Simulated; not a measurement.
# PtLu, PBE: a self-consistent calculation at fixed positions

Program: an electronic-structure code (development build), plane waves with its own PAW datasets. The cell is a crystal's, with a point defect. It was generated, and needn't be a real material.

## Input

Lengths are in Å, energies in eV and positions fractional. Keys for the starting density, mixing and convergence are left out.

```yaml
crystal:
  lattice:
    - [3.360616, -0.001133, 0.00115]
    - [-0.001133, 3.357159, 0.000149]
    - [0.00115, 0.000149, 3.358638]
  atoms:
    - { symbol: Pt, position: [0.015679, 0.934482, 0.99895] }
    - { symbol: Lu, position: [0.549505, 0.386612, 0.521522] }
kpoints:
  mp_grid: { grid: [5, 5, 5], shift: [0.0, 0.0, 0.0] }
magnetization:
  spin_polarized: false
scf:
  occupations: { method: methfessel_paxton, width: 0.0888 }
  lower_state_search: "off"
hamiltonian:
  pseudopotentials: { kind: paw }
  xc: pbe
basis:
  ecutwfc: 420
```

## Result

- Free energy: -27257.6070 eV per cell, -13628.8035 eV per atom (its zero depends on the PAW datasets)
- Energy extrapolated to zero smearing: -27257.6061 eV per cell
- Valence electrons: 43
- k-points at the start of the run: 63
- Spin: not polarised

Electrons near each atom are the smooth valence density's integral over a sphere (radii in Å: Pt 1.40, Lu 1.40). The spheres may overlap, only waves up to 11 Å⁻¹ are summed, and the values aren't ionic charges.

| Atom | Electrons |
|---|---|
| Pt 1 | 17.12 |
| Lu 2 | 23.09 |

Long-wave Fourier components of the smooth valence density, as its integral over the cell times exp(-iG·r), in electrons:

| h k l | d, Å | Re | Im |
|---|---|---|---|
| 1 0 0 | 3.361 | -5.46 | 4.44 |
| 0 0 1 | 3.359 | -6.12 | 2.56 |
| 0 1 0 | 3.357 | -2.82 | -7.18 |
| 1 0 1 | 2.376 | 21.5 | -7.07 |
| 1 -1 0 | 2.376 | 14.9 | -16.6 |
| 1 0 -1 | 2.375 | 22.7 | -3.43 |
| 0 1 1 | 2.374 | 19.9 | 11.4 |
| 1 1 0 | 2.374 | 21.4 | 8.28 |
| 0 1 -1 | 2.374 | 17.3 | 14.2 |
| 1 -1 1 | 1.940 | 0.32 | 8.29 |
| 1 1 1 | 1.939 | -6.10 | -1.34 |
| 1 -1 -1 | 1.939 | -2.52 | 6.51 |
| 1 1 -1 | 1.938 | -4.80 | -4.43 |
| 2 0 0 | 1.680 | 12.6 | -6.77 |

This state isn't known to be the ground state.
